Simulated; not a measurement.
# LuBr5, a composed functional: a self-consistent calculation at fixed positions

Program: an electronic-structure code (development build), plane waves with its own PAW datasets. The cell is a known structure type with other elements put in, at an estimated volume. It was generated, and needn't be a real material.

## Input

Lengths are in Å, energies in eV and positions fractional. Keys for the starting density, mixing and convergence are left out.

```yaml
crystal:
  lattice:
    - [6.35343, 0.0, 0.0]
    - [-3.176715, 5.502236, 0.0]
    - [0.0, 0.0, 5.216542]
  atoms:
    - { symbol: Lu, position: [0.0, 0.0, 0.0] }
    - { symbol: Br, position: [0.5, 0.0, 0.5] }
    - { symbol: Br, position: [0.5, 0.5, 0.5] }
    - { symbol: Br, position: [0.0, 0.5, 0.5] }
    - { symbol: Br, position: [0.3333, 0.6667, 0.0] }
    - { symbol: Br, position: [0.6666, 0.3333, 0.0] }
kpoints:
  mp_grid: { grid: [3, 3, 4], shift: [0.0, 0.0, 0.5] }
magnetization:
  spin_polarized: false
scf:
  occupations: { method: fermi_dirac, width: 0.0138 }
  lower_state_search: "off"
hamiltonian:
  pseudopotentials: { kind: paw }
  xc: { exchange: r2scan, correlation: pbesol }
basis:
  ecutwfc: 500
```

## Result

- Free energy: -28749.2927 eV per cell, -4791.5488 eV per atom (its zero depends on the PAW datasets)
- Energy extrapolated to zero smearing: -28749.2888 eV per cell
- Valence electrons: 60
- k-points at the start of the run: 8
- Spin: not polarised

Electrons near each atom are the smooth valence density's integral over a sphere (radii in Å: Lu 1.40, Br 1.40). The spheres may overlap, only waves up to 11 Å⁻¹ are summed, and the values aren't ionic charges.

| Atom | Electrons |
|---|---|
| Lu 1 | 22.23 |
| Br 2 | 5.97 |
| Br 3 | 5.97 |
| Br 4 | 5.97 |
| Br 5 | 5.99 |
| Br 6 | 5.99 |

Long-wave Fourier components of the smooth valence density, as its integral over the cell times exp(-iG·r), in electrons:

| h k l | d, Å | Re | Im |
|---|---|---|---|
| 0 1 0 | 5.502 | 10.2 | 0.00 |
| 1 0 0 | 5.502 | 10.2 | 0.00 |
| 1 -1 0 | 5.502 | 10.2 | 0.00 |
| 0 0 1 | 5.216 | 15.8 | 0.00 |
| 0 1 1 | 3.786 | 18.9 | 0.00 |
| 0 1 -1 | 3.786 | 18.9 | 0.00 |
| 1 0 1 | 3.786 | 18.9 | 0.00 |
| 1 0 -1 | 3.786 | 18.9 | 0.00 |
| 1 -1 1 | 3.786 | 18.9 | 0.00 |
| 1 -1 -1 | 3.786 | 18.9 | 0.00 |
| 1 1 0 | 3.177 | 20.4 | 0.00 |
| 1 -2 0 | 3.177 | 20.4 | 0.00 |
| 2 -1 0 | 3.177 | 20.4 | 0.00 |
| 0 2 0 | 2.751 | 20.9 | 0.00 |

This state isn't known to be the ground state.
